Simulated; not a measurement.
# Na4Mg2Pb2, r2SCANh: a self-consistent calculation at fixed positions

Program: an electronic-structure code (development build), plane waves with its own PAW datasets. The cell matches entry 4338303 of the Crystallography Open Database, at 1.041 times its volume per atom.

## Input

Lengths are in Å, energies in eV and positions fractional. Keys for the starting density, mixing and convergence are left out.

```yaml
crystal:
  lattice:
    - [5.178262, 0.0, 0.0]
    - [-2.589131, 4.484507, 0.0]
    - [0.0, 0.0, 10.30687]
  atoms:
    - { symbol: Na, position: [0.3333, 0.6667, 0.5808] }
    - { symbol: Na, position: [0.6666, 0.3333, 0.0808] }
    - { symbol: Na, position: [0.3333, 0.6667, 0.9192] }
    - { symbol: Na, position: [0.6667, 0.3334, 0.4192] }
    - { symbol: Mg, position: [0.0, 0.0, 0.25] }
    - { symbol: Mg, position: [0.0, 0.0, 0.75] }
    - { symbol: Pb, position: [0.3333, 0.6667, 0.25] }
    - { symbol: Pb, position: [0.6666, 0.3333, 0.75] }
kpoints:
  mp_grid: { grid: [3, 3, 1], shift: [0, 0, 0] }
magnetization:
  spin_polarized: false
scf:
  occupations: { method: fermi_dirac }
hamiltonian:
  pseudopotentials: { kind: paw }
  xc: r2scanh
basis:
  ecutwfc: 500
```

## Result

The hybrid ran on the mesh above. Its free energy and density were then corrected to a 4×4×2 mesh, by adding the change that an r2SCAN run showed between the two meshes.

- Free energy: -33648.1703 eV per cell, -4206.0213 eV per atom (its zero depends on the PAW datasets)
- Valence electrons: 84
- k-points at the start of the run: 5
- Spin: not polarised

Electrons near each atom are the smooth valence density's integral over a sphere (radii in Å: Na 1.40, Mg 1.40, Pb 1.40). The spheres may overlap, only waves up to 11 Å⁻¹ are summed, and the values aren't ionic charges.

| Atom | Electrons |
|---|---|
| Na 1 | 8.21 |
| Na 2 | 8.21 |
| Na 3 | 8.21 |
| Na 4 | 8.21 |
| Mg 5 | 8.77 |
| Mg 6 | 8.77 |
| Pb 7 | 12.15 |
| Pb 8 | 12.15 |

Long-wave Fourier components of the smooth valence density, as its integral over the cell times exp(-iG·r), in electrons:

| h k l | d, Å | Re | Im |
|---|---|---|---|
| 0 0 2 | 5.153 | -23.1 | 0.00 |
| 0 1 0 | 4.484 | -9.29 | 0.00 |
| 1 0 0 | 4.484 | -9.30 | -0.01 |
| 1 -1 0 | 4.484 | -9.30 | -0.01 |
| 0 1 1 | 4.112 | 4.75 | 0.00 |
| 0 1 -1 | 4.112 | -4.74 | 0.00 |
| 1 0 1 | 4.112 | -4.75 | -0.01 |
| 1 0 -1 | 4.112 | 4.74 | 0.00 |
| 1 -1 1 | 4.112 | 4.74 | 0.00 |
| 1 -1 -1 | 4.112 | -4.74 | 0.00 |
| 0 1 2 | 3.383 | -13.8 | 0.00 |
| 0 1 -2 | 3.383 | -13.7 | 0.00 |
| 1 0 2 | 3.383 | -13.8 | 0.00 |
| 1 0 -2 | 3.383 | -13.7 | 0.00 |

This state isn't known to be the ground state.
